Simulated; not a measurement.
# Os4S8, a composed functional: a self-consistent calculation at fixed positions

Program: an electronic-structure code (development build), plane waves with its own PAW datasets. The cell matches entry 9015736 of the Crystallography Open Database, at 0.979 times its volume per atom.

## Input

Lengths are in Å, energies in eV and positions fractional. Keys for the starting density, mixing and convergence are left out.

```yaml
crystal:
  lattice:
    - [5.60050277, 0.0, 0.0]
    - [0.0, 5.60050277, 0.0]
    - [0.0, 0.0, 5.60050277]
  atoms:
    - { symbol: Os, position: [0.0, 0.0, 0.0] }
    - { symbol: Os, position: [0.5, 0.0, 0.5] }
    - { symbol: Os, position: [0.5, 0.5, 0.0] }
    - { symbol: Os, position: [0.0, 0.5, 0.5] }
    - { symbol: S, position: [0.625, 0.625, 0.625] }
    - { symbol: S, position: [0.875, 0.375, 0.125] }
    - { symbol: S, position: [0.125, 0.875, 0.375] }
    - { symbol: S, position: [0.375, 0.125, 0.875] }
    - { symbol: S, position: [0.375, 0.375, 0.375] }
    - { symbol: S, position: [0.125, 0.625, 0.875] }
    - { symbol: S, position: [0.875, 0.125, 0.625] }
    - { symbol: S, position: [0.625, 0.875, 0.125] }
kpoints:
  mp_grid: { grid: [3, 3, 3], shift: [0.5, 0.5, 0.5] }
magnetization:
  spin_polarized: false
scf:
  occupations: { method: fermi_dirac }
  lower_state_search: "off"
hamiltonian:
  pseudopotentials: { kind: paw }
  xc: { exchange: r2scan, correlation: pbe }
basis:
  ecutwfc: 500
```

## Result

- Free energy: -52835.5028 eV per cell, -4402.9586 eV per atom (its zero depends on the PAW datasets)
- Energy extrapolated to zero smearing: -52835.4908 eV per cell
- Valence electrons: 112
- k-points at the start of the run: 4
- Spin: not polarised

Electrons near each atom are the smooth valence density's integral over a sphere (radii in Å: Os 1.40, S 1.32). The spheres may overlap, only waves up to 11 Å⁻¹ are summed, and the values aren't ionic charges.

| Atom | Electrons |
|---|---|
| Os 1 | 15.39 |
| Os 2 | 15.39 |
| Os 3 | 15.39 |
| Os 4 | 15.39 |
| S 5 | 5.74 |
| S 6 | 5.74 |
| S 7 | 5.74 |
| S 8 | 5.74 |
| S 9 | 5.74 |
| S 10 | 5.74 |
| S 11 | 5.74 |
| S 12 | 5.74 |

Long-wave Fourier components of the smooth valence density, as its integral over the cell times exp(-iG·r), in electrons:

| h k l | d, Å | Re | Im |
|---|---|---|---|
| 1 1 1 | 3.233 | 31.0 | 0.00 |
| 1 1 -1 | 3.233 | 31.0 | 0.00 |
| 1 -1 1 | 3.233 | 31.0 | 0.00 |
| 1 -1 -1 | 3.233 | 31.0 | 0.00 |
| 0 0 2 | 2.800 | 33.9 | 0.00 |
| 0 2 0 | 2.800 | 33.9 | 0.00 |
| 2 0 0 | 2.800 | 33.9 | 0.00 |
| 0 2 1 | 2.505 | 9.85 | 0.00 |
| 0 2 -1 | 2.505 | -9.85 | 0.00 |
| 1 0 2 | 2.505 | 9.85 | 0.00 |
| 1 0 -2 | 2.505 | -9.85 | 0.00 |
| 2 1 0 | 2.505 | 9.85 | 0.00 |
| 2 -1 0 | 2.505 | -9.85 | 0.00 |
| 1 1 2 | 2.286 | -5.53 | 0.00 |

This state isn't known to be the ground state.
